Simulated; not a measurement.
# P12W6, a composed functional: a self-consistent calculation at fixed positions

Program: an electronic-structure code (development build), plane waves with its own PAW datasets. The cell is a slab in vacuum. It was generated, and needn't be a real material.

## Input

Lengths are in Å, energies in eV and positions fractional. Keys for the starting density, mixing and convergence are left out.

```yaml
crystal:
  lattice:
    - [4.913132, 0.0, 0.0]
    - [-0.115137, 5.796055, 0.0]
    - [0.0, 0.0, 25.62981053]
  atoms:
    - { symbol: P, position: [0.878143, 0.868695, 0.33164506] }
    - { symbol: P, position: [0.862513, 0.717095, 0.45059745] }
    - { symbol: P, position: [0.850631, 0.586248, 0.56398094] }
    - { symbol: P, position: [0.386298, 0.116536, 0.3539664] }
    - { symbol: P, position: [0.350506, 0.002289, 0.46672493] }
    - { symbol: P, position: [0.35613, 0.863259, 0.58247027] }
    - { symbol: P, position: [0.209969, 0.476705, 0.436713] }
    - { symbol: P, position: [0.172566, 0.33397, 0.54875266] }
    - { symbol: P, position: [0.163769, 0.213525, 0.66835494] }
    - { symbol: P, position: [0.692219, 0.342573, 0.36388505] }
    - { symbol: P, position: [0.689878, 0.211183, 0.48249422] }
    - { symbol: P, position: [0.664898, 0.078552, 0.60004213] }
    - { symbol: W, position: [0.959608, 0.081506, 0.40848368] }
    - { symbol: W, position: [0.004491, 0.94266, 0.52977467] }
    - { symbol: W, position: [0.977103, 0.809527, 0.64617073] }
    - { symbol: W, position: [0.491866, 0.738398, 0.3870416] }
    - { symbol: W, position: [0.467491, 0.584007, 0.50433354] }
    - { symbol: W, position: [0.472293, 0.485453, 0.61723917] }
kpoints:
  mp_grid: { grid: [4, 3, 1], shift: [0.5, 0.0, 0.0] }
magnetization:
  spin_polarized: false
scf:
  occupations: { method: fermi_dirac }
  lower_state_search: "off"
hamiltonian:
  pseudopotentials: { kind: paw }
  xc: { exchange: { pbe: 0.81, b88: 0.19 }, correlation: pbe }
efield:
  axis: 3
  dipole_correction: true
  amplitude: -0.078
basis:
  ecutwfc: 420
```

## Result

- Free energy: -71421.8843 eV per cell, -3967.8825 eV per atom (its zero depends on the PAW datasets)
- Energy extrapolated to zero smearing: -71421.7041 eV per cell
- Valence electrons: 144
- k-points at the start of the run: 6
- Spin: not polarised

Electrons near each atom are the smooth valence density's integral over a sphere (radii in Å: P 1.39, W 1.40). The spheres may overlap, only waves up to 11 Å⁻¹ are summed, and the values aren't ionic charges.

| Atom | Electrons |
|---|---|
| P 1 | 4.47 |
| P 2 | 5.13 |
| P 3 | 5.31 |
| P 4 | 4.96 |
| P 5 | 5.18 |
| P 6 | 5.52 |
| P 7 | 5.12 |
| P 8 | 5.12 |
| P 9 | 4.26 |
| P 10 | 4.98 |
| P 11 | 5.07 |
| P 12 | 5.00 |
| W 13 | 12.87 |
| W 14 | 13.03 |
| W 15 | 12.26 |
| W 16 | 12.61 |
| W 17 | 12.97 |
| W 18 | 12.53 |

Long-wave Fourier components of the smooth valence density, as its integral over the cell times exp(-iG·r), in electrons:

| h k l | d, Å | Re | Im |
|---|---|---|---|
| 0 0 1 | 25.630 | -116 | 2.87 |
| 0 0 2 | 12.815 | 51.5 | -2.83 |
| 0 0 3 | 8.543 | 6.19 | 0.01 |
| 0 0 4 | 6.407 | -28.1 | 2.45 |
| 0 1 0 | 5.796 | 7.75 | 17.9 |
| 0 1 1 | 5.653 | -7.44 | -21.9 |
| 0 1 -1 | 5.653 | -2.36 | -6.89 |
| 0 1 2 | 5.281 | 3.32 | 16.9 |
| 0 1 -2 | 5.281 | -4.86 | -4.62 |
| 0 0 5 | 5.126 | 16.8 | -1.16 |
| 1 0 0 | 4.912 | -0.15 | -0.64 |
| 1 0 1 | 4.824 | 6.48 | 6.34 |
| 1 0 -1 | 4.824 | -3.99 | -4.22 |
| 0 1 3 | 4.796 | 0.48 | -7.01 |

This state isn't known to be the ground state.
